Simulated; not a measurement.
# NC2PH4, PBE: a self-consistent calculation at fixed positions

Program: an electronic-structure code (development build), plane waves with its own PAW datasets. The system is an isolated atom, molecule or cluster in a periodic box.

## Input

Lengths are in Å, energies in eV and positions fractional. Keys for the starting density, mixing and convergence are left out.

```yaml
crystal:
  lattice:
    - [13.917941, 0.0, 0.0]
    - [0.0, 14.032789, 0.0]
    - [0.0, 0.0, 13.573235]
  atoms:
    - { symbol: "N", position: [0.475432335, 0.57255183, 0.447176349] }
    - { symbol: C, position: [0.466772764, 0.543827962, 0.548029671] }
    - { symbol: C, position: [0.541160087, 0.462536666, 0.57542522] }
    - { symbol: P, position: [0.606858225, 0.389924204, 0.596490733] }
    - { symbol: H, position: [0.461974075, 0.513434433, 0.403125997] }
    - { symbol: H, position: [0.543765829, 0.590585777, 0.431221842] }
    - { symbol: H, position: [0.480523317, 0.610075796, 0.596874003] }
    - { symbol: H, position: [0.393141775, 0.520905377, 0.562187262] }
kpoints:
  mp_grid: { grid: [1, 1, 1], shift: [0.0, 0.0, 0.0] }
magnetization:
  spin_polarized: false
scf:
  occupations: { method: fixed }
  lower_state_search: "off"
hamiltonian:
  pseudopotentials: { kind: paw }
  xc: pbe
basis:
  ecutwfc: 420
```

## Result

- Free energy: -1702.4429 eV per cell, -212.8054 eV per atom (its zero depends on the PAW datasets)
- Valence electrons: 22
- k-points at the start of the run: 1
- Spin: not polarised

Electrons near each atom are the smooth valence density's integral over a sphere (radii in Å: N 1.02, C 1.06, P 1.39, H 0.66). The spheres may overlap, only waves up to 11 Å⁻¹ are summed, and the values aren't ionic charges.

| Atom | Electrons |
|---|---|
| N 1 | 5.49 |
| C 2 | 4.62 |
| C 3 | 4.33 |
| P 4 | 5.40 |
| H 5 | 0.93 |
| H 6 | 0.99 |
| H 7 | 0.80 |
| H 8 | 0.88 |

Long-wave Fourier components of the smooth valence density, as its integral over the cell times exp(-iG·r), in electrons:

| h k l | d, Å | Re | Im |
|---|---|---|---|
| 0 1 0 | 14.033 | -19.1 | 0.64 |
| 1 0 0 | 13.918 | -19.8 | 1.69 |
| 0 0 1 | 13.573 | -19.1 | 4.02 |
| 1 1 0 | 9.882 | 20.0 | -2.29 |
| 1 -1 0 | 9.882 | 14.6 | 0.23 |
| 0 1 1 | 9.756 | 19.1 | -4.27 |
| 0 1 -1 | 9.756 | 14.3 | 2.31 |
| 1 0 1 | 9.717 | 15.4 | -4.30 |
| 1 0 -1 | 9.717 | 19.1 | 2.06 |
| 1 1 1 | 7.989 | -17.9 | 5.81 |
| 1 1 -1 | 7.989 | -16.9 | -1.67 |
| 1 -1 1 | 7.989 | -9.66 | 0.71 |
| 1 -1 -1 | 7.989 | -16.3 | -2.36 |
| 0 2 0 | 7.016 | 12.2 | -1.97 |

This state isn't known to be the ground state.
